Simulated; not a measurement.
# NC2OH7, r2SCAN: a self-consistent calculation at fixed positions

Program: an electronic-structure code (development build), plane waves with its own PAW datasets. The system is an isolated atom, molecule or cluster in a periodic box.

## Input

Lengths are in Å, energies in eV and positions fractional. Keys for the starting density, mixing and convergence are left out.

```yaml
crystal:
  lattice:
    - [12.663227, 0.0, 0.0]
    - [0.0, 13.730686, 0.0]
    - [0.0, 0.0, 12.412032]
  atoms:
    - { symbol: "N", position: [0.423860474, 0.598547072, 0.533768369] }
    - { symbol: C, position: [0.480262112, 0.530143919, 0.461688493] }
    - { symbol: C, position: [0.560454561, 0.468107409, 0.526250798] }
    - { symbol: O, position: [0.502000936, 0.404482834, 0.599750951] }
    - { symbol: H, position: [0.392309482, 0.55706242, 0.592426489] }
    - { symbol: H, position: [0.480865397, 0.638189672, 0.570555802] }
    - { symbol: H, position: [0.420957761, 0.478573708, 0.422726865] }
    - { symbol: H, position: [0.518454094, 0.570759693, 0.400249049] }
    - { symbol: H, position: [0.607690518, 0.519156578, 0.570160815] }
    - { symbol: H, position: [0.60489523, 0.42897628, 0.474545203] }
    - { symbol: H, position: [0.463389076, 0.361810328, 0.550950779] }
kpoints:
  mp_grid: { grid: [1, 1, 1], shift: [0.0, 0.0, 0.0] }
magnetization:
  spin_polarized: false
scf:
  occupations: { method: fermi_dirac }
  lower_state_search: "off"
hamiltonian:
  pseudopotentials: { kind: paw }
  xc: r2scan
basis:
  ecutwfc: 500
```

## Result

- Free energy: -1568.5359 eV per cell, -142.5942 eV per atom (its zero depends on the PAW datasets)
- Energy extrapolated to zero smearing: -1568.5359 eV per cell
- Valence electrons: 26
- k-points at the start of the run: 1
- Spin: not polarised

Electrons near each atom are the smooth valence density's integral over a sphere (radii in Å: N 1.02, C 1.06, O 0.95, H 0.66). The spheres may overlap, only waves up to 11 Å⁻¹ are summed, and the values aren't ionic charges.

| Atom | Electrons |
|---|---|
| N 1 | 5.48 |
| C 2 | 4.67 |
| C 3 | 4.79 |
| O 4 | 5.93 |
| H 5 | 0.99 |
| H 6 | 0.98 |
| H 7 | 0.83 |
| H 8 | 0.93 |
| H 9 | 0.92 |
| H 10 | 1.01 |
| H 11 | 1.04 |

Long-wave Fourier components of the smooth valence density, as its integral over the cell times exp(-iG·r), in electrons:

| h k l | d, Å | Re | Im |
|---|---|---|---|
| 0 1 0 | 13.731 | -22.4 | -0.15 |
| 1 0 0 | 12.663 | -23.7 | -1.40 |
| 0 0 1 | 12.412 | -23.2 | 4.77 |
| 1 1 0 | 9.309 | 22.4 | 1.35 |
| 1 -1 0 | 9.309 | 18.3 | 0.42 |
| 0 1 1 | 9.208 | 21.6 | -3.98 |
| 0 1 -1 | 9.208 | 18.4 | 3.38 |
| 1 0 1 | 8.864 | 21.2 | -3.14 |
| 1 0 -1 | 8.864 | 20.9 | 5.67 |
| 1 1 1 | 7.447 | -21.8 | 3.01 |
| 1 1 -1 | 7.447 | -18.4 | -4.56 |
| 1 -1 1 | 7.447 | -14.6 | 2.19 |
| 1 -1 -1 | 7.447 | -17.8 | -3.75 |
| 0 2 0 | 6.865 | 13.5 | 0.38 |

This state isn't known to be the ground state.
